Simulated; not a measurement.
# LuO6RuBa2, r2SCAN: a self-consistent calculation at fixed positions

Program: an electronic-structure code (development build), plane waves with its own PAW datasets. The cell is disordered. It was generated, and needn't be a real material.

## Input

Lengths are in Å, energies in eV and positions fractional. Keys for the starting density, mixing and convergence are left out.

```yaml
crystal:
  lattice:
    - [5.898888, -0.093882, 0.763643]
    - [-0.546106, 4.430426, 0.06156]
    - [-0.100844, 0.46407, 5.762604]
  atoms:
    - { symbol: Lu, position: [0.974108, 0.06952, 0.009895] }
    - { symbol: O, position: [0.609162, 0.110685, 0.198784] }
    - { symbol: O, position: [0.9976, 0.555674, 0.13666] }
    - { symbol: O, position: [0.587485, 0.345983, 0.96682] }
    - { symbol: O, position: [0.778733, 0.916332, 0.699487] }
    - { symbol: O, position: [0.813489, 0.463107, 0.770082] }
    - { symbol: O, position: [0.389559, 0.077799, 0.903399] }
    - { symbol: Ru, position: [0.315241, 0.59637, 0.901503] }
    - { symbol: Ba, position: [0.194619, 0.994593, 0.491235] }
    - { symbol: Ba, position: [0.634759, 0.58817, 0.399913] }
kpoints:
  mp_grid: { grid: [3, 4, 3], shift: [0.5, 0.5, 0.0] }
magnetization:
  spin_polarized: false
scf:
  occupations: { method: gaussian, width: 0.2908 }
  lower_state_search: "off"
hamiltonian:
  pseudopotentials: { kind: paw }
  xc: r2scan
basis:
  ecutwfc: 500
```

## Result

- Free energy: -35966.8591 eV per cell, -3596.6859 eV per atom (its zero depends on the PAW datasets)
- Energy extrapolated to zero smearing: -35966.7656 eV per cell
- Valence electrons: 97
- k-points at the start of the run: 18
- Spin: not polarised

Electrons near each atom are the smooth valence density's integral over a sphere (radii in Å: Lu 1.40, O 0.95, Ru 1.40, Ba 1.40). The spheres may overlap, only waves up to 11 Å⁻¹ are summed, and the values aren't ionic charges.

| Atom | Electrons |
|---|---|
| Lu 1 | 22.92 |
| O 2 | 5.66 |
| O 3 | 5.64 |
| O 4 | 5.53 |
| O 5 | 5.54 |
| O 6 | 5.48 |
| O 7 | 5.58 |
| Ru 8 | 15.07 |
| Ba 9 | 7.47 |
| Ba 10 | 7.54 |

Long-wave Fourier components of the smooth valence density, as its integral over the cell times exp(-iG·r), in electrons:

| h k l | d, Å | Re | Im |
|---|---|---|---|
| 1 0 0 | 5.849 | 9.46 | 3.26 |
| 0 0 1 | 5.711 | 34.5 | 7.76 |
| 0 1 0 | 4.396 | 9.33 | -4.98 |
| 1 0 1 | 4.366 | 15.8 | -6.56 |
| 1 0 -1 | 3.854 | 7.77 | -1.85 |
| 1 -1 0 | 3.792 | 8.64 | 4.80 |
| 0 1 1 | 3.689 | 1.67 | -14.5 |
| 0 1 -1 | 3.309 | 8.88 | -7.79 |
| 1 1 0 | 3.289 | 20.1 | -0.09 |
| 1 -1 -1 | 3.183 | 5.97 | 9.48 |
| 1 -1 1 | 3.136 | -1.49 | 14.7 |
| 1 1 1 | 3.061 | 19.3 | 10.6 |
| 2 0 0 | 2.924 | 7.35 | 8.07 |
| 0 0 2 | 2.856 | 16.9 | 6.92 |

This state isn't known to be the ground state.
